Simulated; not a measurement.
# Zr4C2S2, a composed functional: a self-consistent calculation at fixed positions

Program: an electronic-structure code (development build), plane waves with its own PAW datasets. The cell is disordered. It was generated, and needn't be a real material.

## Input

Lengths are in Å, energies in eV and positions fractional. Keys for the starting density, mixing and convergence are left out.

```yaml
crystal:
  lattice:
    - [5.215867, -0.286707, 0.214139]
    - [-0.353912, 4.335528, 0.010137]
    - [0.070187, 0.70499, 5.769799]
  atoms:
    - { symbol: Zr, position: [0.482487, 0.300873, 0.86134] }
    - { symbol: Zr, position: [0.899317, 0.643643, 0.524129] }
    - { symbol: Zr, position: [0.420619, 0.65862, 0.259639] }
    - { symbol: Zr, position: [0.904585, 0.20156, 0.173139] }
    - { symbol: C, position: [0.678255, 0.835217, 0.904267] }
    - { symbol: C, position: [0.149982, 0.873466, 0.982233] }
    - { symbol: S, position: [0.338877, 0.806389, 0.680026] }
    - { symbol: S, position: [0.170959, 0.197488, 0.529923] }
kpoints:
  mp_grid: { grid: [4, 4, 3], shift: [0.5, 0.5, 0.0] }
magnetization:
  spin_polarized: false
scf:
  occupations: { method: gaussian, width: 0.117 }
  lower_state_search: "off"
hamiltonian:
  pseudopotentials: { kind: paw }
  xc: { exchange: { rpw86: 0.83, slater: 0.17 }, correlation: vwn5 }
basis:
  ecutwfc: 420
```

## Result

- Free energy: -19296.4953 eV per cell, -2412.0619 eV per atom (its zero depends on the PAW datasets)
- Energy extrapolated to zero smearing: -19296.4732 eV per cell
- Valence electrons: 68
- k-points at the start of the run: 24
- Spin: not polarised

Electrons near each atom are the smooth valence density's integral over a sphere (radii in Å: Zr 1.40, C 1.06, S 1.32). The spheres may overlap, only waves up to 11 Å⁻¹ are summed, and the values aren't ionic charges.

| Atom | Electrons |
|---|---|
| Zr 1 | 10.36 |
| Zr 2 | 10.31 |
| Zr 3 | 10.27 |
| Zr 4 | 10.15 |
| C 5 | 3.59 |
| C 6 | 3.61 |
| S 7 | 5.93 |
| S 8 | 5.88 |

Long-wave Fourier components of the smooth valence density, as the integral over the cell of the density times exp(-iG·r), in electrons:

| h k l | d, Å | Re | Im |
|---|---|---|---|
| 0 0 1 | 5.758 | 0.18 | -1.83 |
| 1 0 0 | 5.169 | -1.99 | -2.25 |
| 0 1 0 | 4.273 | -3.21 | 2.62 |
| 1 0 1 | 3.974 | -5.76 | -4.25 |
| 1 0 -1 | 3.730 | -9.88 | 6.94 |
| 0 1 1 | 3.667 | 6.37 | -5.85 |
| 1 -1 0 | 3.552 | 2.49 | 1.16 |
| 0 1 -1 | 3.236 | 4.82 | -8.57 |
| 1 -1 -1 | 3.113 | -14.9 | 1.54 |
| 1 1 0 | 3.085 | 5.34 | -3.30 |
| 1 -1 1 | 2.940 | 14.5 | 4.94 |
| 1 1 1 | 2.882 | 1.06 | -5.80 |
| 0 0 2 | 2.879 | -0.60 | -0.28 |
| 1 0 2 | 2.586 | 9.59 | -7.94 |

This state isn't known to be the ground state.
